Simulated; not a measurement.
# Hg2Cl7PdRb2Se, PBE: a self-consistent calculation at fixed positions

Program: an electronic-structure code (development build), plane waves with its own PAW datasets. The cell is a crystal's, with a point defect. It was generated, and needn't be a real material.

## Input

Lengths are in Å, energies in eV and positions fractional. Keys for the starting density, mixing and convergence are left out.

```yaml
crystal:
  lattice:
    - [5.591115, 3.379039, 0.032933]
    - [5.630628, -3.445378, -0.01992]
    - [3.280111, -0.0911, -9.055432]
  atoms:
    - { symbol: Hg, position: [0.117199, 0.16062, 0.589673] }
    - { symbol: Hg, position: [0.843828, 0.875803, 0.390496] }
    - { symbol: Cl, position: [0.92201, 0.910754, 0.682941] }
    - { symbol: Cl, position: [0.093727, 0.081409, 0.3067] }
    - { symbol: Cl, position: [0.903414, 0.380039, 0.870653] }
    - { symbol: Cl, position: [0.609816, 0.109873, 0.154053] }
    - { symbol: Cl, position: [0.094139, 0.624482, 0.13708] }
    - { symbol: Cl, position: [0.368563, 0.911173, 0.867893] }
    - { symbol: Pd, position: [0.992771, 0.003561, 0.005543] }
    - { symbol: Rb, position: [0.392299, 0.364535, 0.8222] }
    - { symbol: Rb, position: [0.629874, 0.632954, 0.162429] }
    - { symbol: Cl, position: [0.353588, 0.347239, 0.491495] }
    - { symbol: Se, position: [0.652821, 0.641271, 0.500599] }
kpoints:
  mp_grid: { grid: [3, 3, 2], shift: [0.5, 0.5, 0.0] }
magnetization:
  spin_polarized: false
scf:
  occupations: { method: fermi_dirac }
  lower_state_search: "off"
hamiltonian:
  pseudopotentials: { kind: paw }
  xc: pbe
basis:
  ecutwfc: 420
```

## Result

- Free energy: -54170.4667 eV per cell, -4166.9590 eV per atom (its zero depends on the PAW datasets)
- Energy extrapolated to zero smearing: -54170.3475 eV per cell
- Valence electrons: 141
- k-points at the start of the run: 10
- Spin: not polarised

Electrons near each atom are the smooth valence density's integral over a sphere (radii in Å: Hg 1.40, Cl 1.28, Pd 1.40, Rb 1.40, Se 1.40). The spheres may overlap, only waves up to 11 Å⁻¹ are summed, and the values aren't ionic charges.

| Atom | Electrons |
|---|---|
| Hg 1 | 18.62 |
| Hg 2 | 18.71 |
| Cl 3 | 6.21 |
| Cl 4 | 6.21 |
| Cl 5 | 6.24 |
| Cl 6 | 6.22 |
| Cl 7 | 6.24 |
| Cl 8 | 6.23 |
| Pd 9 | 17.31 |
| Rb 10 | 7.47 |
| Rb 11 | 7.49 |
| Cl 12 | 6.28 |
| Se 13 | 15.03 |

Long-wave Fourier components of the smooth valence density, as its integral over the cell times exp(-iG·r), in electrons:

| h k l | d, Å | Re | Im |
|---|---|---|---|
| 0 0 1 | 9.058 | -15.5 | -3.35 |
| 0 1 0 | 5.745 | 26.6 | 3.17 |
| 1 0 0 | 5.716 | 27.3 | 10.2 |
| 1 1 1 | 5.432 | 36.7 | 9.02 |
| 0 1 1 | 5.355 | 21.8 | -7.23 |
| 1 1 0 | 5.278 | 4.39 | -7.83 |
| 1 0 1 | 5.255 | 20.3 | -7.13 |
| 0 0 2 | 4.529 | 25.6 | -0.05 |
| 1 0 -1 | 4.500 | -15.4 | -7.42 |
| 0 1 -1 | 4.468 | -14.7 | -0.30 |
| 1 1 2 | 4.216 | -9.00 | -14.7 |
| 1 1 -1 | 4.007 | 4.67 | 6.84 |
| 0 1 2 | 3.958 | -3.99 | 6.23 |
| 1 0 2 | 3.887 | -0.65 | 2.28 |

This state isn't known to be the ground state.
